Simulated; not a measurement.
# Ag2InLiMg2Na2Sb2, r2SCAN: a self-consistent calculation at fixed positions

Program: an electronic-structure code (development build), plane waves with its own PAW datasets. The cell is a stack of two films. It was generated, and needn't be a real material.

## Input

Lengths are in Å, energies in eV and positions fractional. Keys for the starting density, mixing and convergence are left out.

```yaml
crystal:
  lattice:
    - [4.412152, 0.133513, 0.067698]
    - [0.133513, 4.980867, -0.063428]
    - [0.167573, -0.157002, 11.814292]
  atoms:
    - { symbol: Ag, position: [0.018737, 0.431617, 0.082088] }
    - { symbol: Ag, position: [0.468797, 0.921874, 0.074155] }
    - { symbol: In, position: [0.493806, 0.410153, 0.216736] }
    - { symbol: Li, position: [0.997494, 0.901766, 0.22841] }
    - { symbol: Mg, position: [0.323495, 0.923945, 0.874789] }
    - { symbol: Mg, position: [0.840637, 0.381065, 0.89631] }
    - { symbol: Na, position: [0.798274, 0.911313, 0.639145] }
    - { symbol: Na, position: [0.366889, 0.345419, 0.450276] }
    - { symbol: Sb, position: [0.751286, 0.886903, 0.387796] }
    - { symbol: Sb, position: [0.276675, 0.419456, 0.721148] }
kpoints:
  mp_grid: { grid: [4, 4, 2], shift: [0.5, 0.0, 0.5] }
magnetization:
  spin_polarized: false
scf:
  occupations: { method: fermi_dirac }
  lower_state_search: "off"
hamiltonian:
  pseudopotentials: { kind: paw }
  xc: r2scan
basis:
  ecutwfc: 500
```

## Result

- Free energy: -40853.0116 eV per cell, -4085.3012 eV per atom (its zero depends on the PAW datasets)
- Energy extrapolated to zero smearing: -40852.9630 eV per cell
- Valence electrons: 122
- k-points at the start of the run: 16
- Spin: not polarised

Electrons near each atom are the smooth valence density's integral over a sphere (radii in Å: Ag 1.40, In 1.40, Li 1.40, Mg 1.40, Na 1.40, Sb 1.40). The spheres may overlap, only waves up to 11 Å⁻¹ are summed, and the values aren't ionic charges.

| Atom | Electrons |
|---|---|
| Ag 1 | 18.13 |
| Ag 2 | 18.03 |
| In 3 | 11.43 |
| Li 4 | 3.07 |
| Mg 5 | 8.86 |
| Mg 6 | 8.96 |
| Na 7 | 8.22 |
| Na 8 | 8.30 |
| Sb 9 | 13.17 |
| Sb 10 | 13.13 |

Long-wave Fourier components of the smooth valence density, as its integral over the cell times exp(-iG·r), in electrons:

| h k l | d, Å | Re | Im |
|---|---|---|---|
| 0 0 1 | 11.807 | 22.5 | -10.9 |
| 0 0 2 | 5.904 | 3.80 | -10.9 |
| 0 1 0 | 4.973 | -5.16 | -5.41 |
| 0 1 -1 | 4.629 | -8.72 | -2.32 |
| 0 1 1 | 4.539 | -3.67 | -4.10 |
| 1 0 0 | 4.405 | -11.2 | -3.86 |
| 1 0 1 | 4.170 | 12.1 | -2.06 |
| 1 0 -1 | 4.087 | -6.60 | -17.4 |
| 0 0 3 | 3.936 | 1.60 | -28.0 |
| 0 1 -2 | 3.856 | 11.7 | -4.69 |
| 0 1 2 | 3.753 | 9.07 | 11.1 |
| 1 0 2 | 3.584 | -3.78 | 3.52 |
| 1 0 -2 | 3.480 | 9.90 | 6.48 |
| 1 1 0 | 3.396 | -26.8 | 8.47 |

This state isn't known to be the ground state.
